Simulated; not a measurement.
# Br4Cu2Gd2, r2SCAN +U: a self-consistent calculation at fixed positions

Program: an electronic-structure code (development build), plane waves with its own PAW datasets. The cell is a known structure type with other elements put in, at an estimated volume. It was generated, and needn't be a real material.

## Input

Lengths are in Å, energies in eV and positions fractional. Keys for the starting density, mixing and convergence are left out.

```yaml
crystal:
  lattice:
    - [4.19760139, 0.0, 0.0]
    - [0.0, 4.19760139, 0.0]
    - [0.0, 0.0, 10.65099698]
  atoms:
    - { symbol: Br, position: [0.25, 0.25, 0.6581], spin: 0.0 }
    - { symbol: Br, position: [0.75, 0.75, 0.3419], spin: 0.0 }
    - { symbol: Cu, position: [0.75, 0.25, 0.5], spin: 1.0 }
    - { symbol: Cu, position: [0.25, 0.75, 0.5], spin: 1.0 }
    - { symbol: Gd, position: [0.25, 0.25, 0.23844], spin: 7.0 }
    - { symbol: Gd, position: [0.75, 0.75, 0.76156], spin: 7.0 }
    - { symbol: Br, position: [0.75, 0.25, 0.0], spin: 0.0 }
    - { symbol: Br, position: [0.25, 0.75, 0.0], spin: 0.0 }
kpoints:
  mp_grid: { grid: [4, 4, 2], shift: [0.0, 0.0, 0.0] }
magnetization:
  spin_polarized: true
scf:
  occupations: { method: fermi_dirac, width: 0.0703 }
hamiltonian:
  pseudopotentials: { kind: paw }
  xc: r2scan
  hubbard: { projectors: atomic, sites: [{ species: Cu, l: d, u_eff: 5.34 }] }
basis:
  ecutwfc: 500
```

## Result

- Free energy: -43128.8002 eV per cell, -5391.1000 eV per atom (its zero depends on the PAW datasets)
- Energy extrapolated to zero smearing: -43128.7572 eV per cell
- Valence electrons: 102
- k-points at the start of the run: 12
- Spin: collinear
- Total spin moment of the cell: about 14.8 μB

Electrons near each atom are the smooth valence density's integral over a sphere (radii in Å: Br 1.40, Cu 1.40, Gd 1.40). The spheres may overlap, only waves up to 11 Å⁻¹ are summed, and the values aren't ionic charges. The spin moments are the program's own, from other spheres that don't overlap.

| Atom | Electrons | Spin moment, μB |
|---|---|---|
| Br 1 | 6.19 | -0.02 |
| Br 2 | 6.19 | -0.02 |
| Cu 3 | 18.36 | 0.01 |
| Cu 4 | 18.36 | 0.01 |
| Gd 5 | 15.53 | 7.14 |
| Gd 6 | 15.53 | 7.14 |
| Br 7 | 6.15 | -0.03 |
| Br 8 | 6.15 | -0.03 |

Long-wave Fourier components of the smooth valence density, as its integral over the cell times exp(-iG·r), in electrons:

| h k l | d, Å | Re | Im |
|---|---|---|---|
| 0 0 1 | 10.651 | -28.6 | 0.00 |
| 0 0 2 | 5.325 | 12.6 | 0.00 |
| 0 1 1 | 3.905 | -18.0 | 0.00 |
| 0 1 -1 | 3.905 | 18.0 | 0.00 |
| 1 0 1 | 3.905 | -18.0 | 0.00 |
| 1 0 -1 | 3.905 | 18.0 | 0.00 |
| 0 0 3 | 3.550 | -21.5 | 0.00 |
| 0 1 2 | 3.297 | -9.15 | 0.00 |
| 0 1 -2 | 3.297 | 9.15 | 0.00 |
| 1 0 2 | 3.297 | -9.15 | 0.00 |
| 1 0 -2 | 3.297 | 9.15 | 0.00 |
| 1 1 0 | 2.968 | 8.59 | 0.00 |
| 1 -1 0 | 2.968 | -8.59 | 0.00 |
| 1 1 1 | 2.859 | -22.0 | 0.00 |

This state isn't known to be the ground state.
